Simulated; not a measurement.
# LiCs2F6Ga, a composed functional: a self-consistent calculation at fixed positions

Program: an electronic-structure code (development build), plane waves with its own PAW datasets. The cell is strained, with displaced atoms. It was generated, and needn't be a real material.

## Input

Lengths are in Å, energies in eV and positions fractional. Keys for the starting density, mixing and convergence are left out.

```yaml
crystal:
  lattice:
    - [3.1246, 5.352001, 0.080625]
    - [-3.299693, 5.453091, 0.236953]
    - [-0.127234, 0.14923, 5.35345]
  atoms:
    - { symbol: Li, position: [0.995564, 0.006722, 0.506824] }
    - { symbol: Cs, position: [0.333741, 0.32844, 0.268441] }
    - { symbol: Cs, position: [0.668504, 0.667863, 0.72275] }
    - { symbol: F, position: [0.140585, 0.134332, 0.760177] }
    - { symbol: F, position: [0.720861, 0.130305, 0.76671] }
    - { symbol: F, position: [0.1381, 0.715965, 0.766639] }
    - { symbol: F, position: [0.280004, 0.85884, 0.239097] }
    - { symbol: F, position: [0.863633, 0.860989, 0.242325] }
    - { symbol: F, position: [0.866116, 0.277622, 0.233541] }
    - { symbol: Ga, position: [0.996114, 0.002216, 0.995214] }
kpoints:
  mp_grid: { grid: [2, 2, 2], shift: [0, 0, 0] }
magnetization:
  spin_polarized: false
scf:
  occupations: { method: fermi_dirac }
hamiltonian:
  pseudopotentials: { kind: paw }
  xc:
    exchange: pbe
    correlation: pbe
    exx: { coeff: 0.266, omega: 0.213 }
basis:
  ecutwfc: 420
```

## Result

The hybrid ran on the mesh above. Its free energy and density were then corrected to a 4×3×4 mesh, by adding the change that a PBE run showed between the two meshes.

- Free energy: -20200.7047 eV per cell, -2020.0705 eV per atom (its zero depends on the PAW datasets)
- Valence electrons: 76
- k-points at the start of the run: 8
- Spin: not polarised

Electrons near each atom are the smooth valence density's integral over a sphere (radii in Å: Li 1.40, Cs 1.40, F 0.96, Ga 1.40). The spheres may overlap, only waves up to 11 Å⁻¹ are summed, and the values aren't ionic charges.

| Atom | Electrons |
|---|---|
| Li 1 | 3.28 |
| Cs 2 | 6.68 |
| Cs 3 | 6.68 |
| F 4 | 6.75 |
| F 5 | 6.75 |
| F 6 | 6.73 |
| F 7 | 6.73 |
| F 8 | 6.74 |
| F 9 | 6.73 |
| Ga 10 | 12.58 |

Long-wave Fourier components of the smooth valence density, as its integral over the cell times exp(-iG·r), in electrons:

| h k l | d, Å | Re | Im |
|---|---|---|---|
| 0 1 0 | 5.589 | 22.3 | 0.09 |
| 1 0 0 | 5.444 | 22.1 | 0.13 |
| 1 1 0 | 5.394 | 21.3 | 0.36 |
| 0 0 1 | 5.342 | 10.2 | 0.32 |
| 0 1 1 | 4.004 | 7.96 | 0.01 |
| 1 1 1 | 3.907 | 10.3 | 0.54 |
| 1 0 -1 | 3.835 | 10.6 | -0.16 |
| 1 0 1 | 3.792 | 8.48 | 0.35 |
| 0 1 -1 | 3.734 | 10.2 | -0.94 |
| 1 1 -1 | 3.694 | 9.56 | 0.37 |
| 1 -1 0 | 3.208 | 9.51 | 0.73 |
| 1 2 0 | 3.178 | 9.20 | 0.29 |
| 2 1 0 | 3.098 | 8.94 | 0.08 |
| 1 2 1 | 2.823 | 6.03 | 0.29 |

This state isn't known to be the ground state.
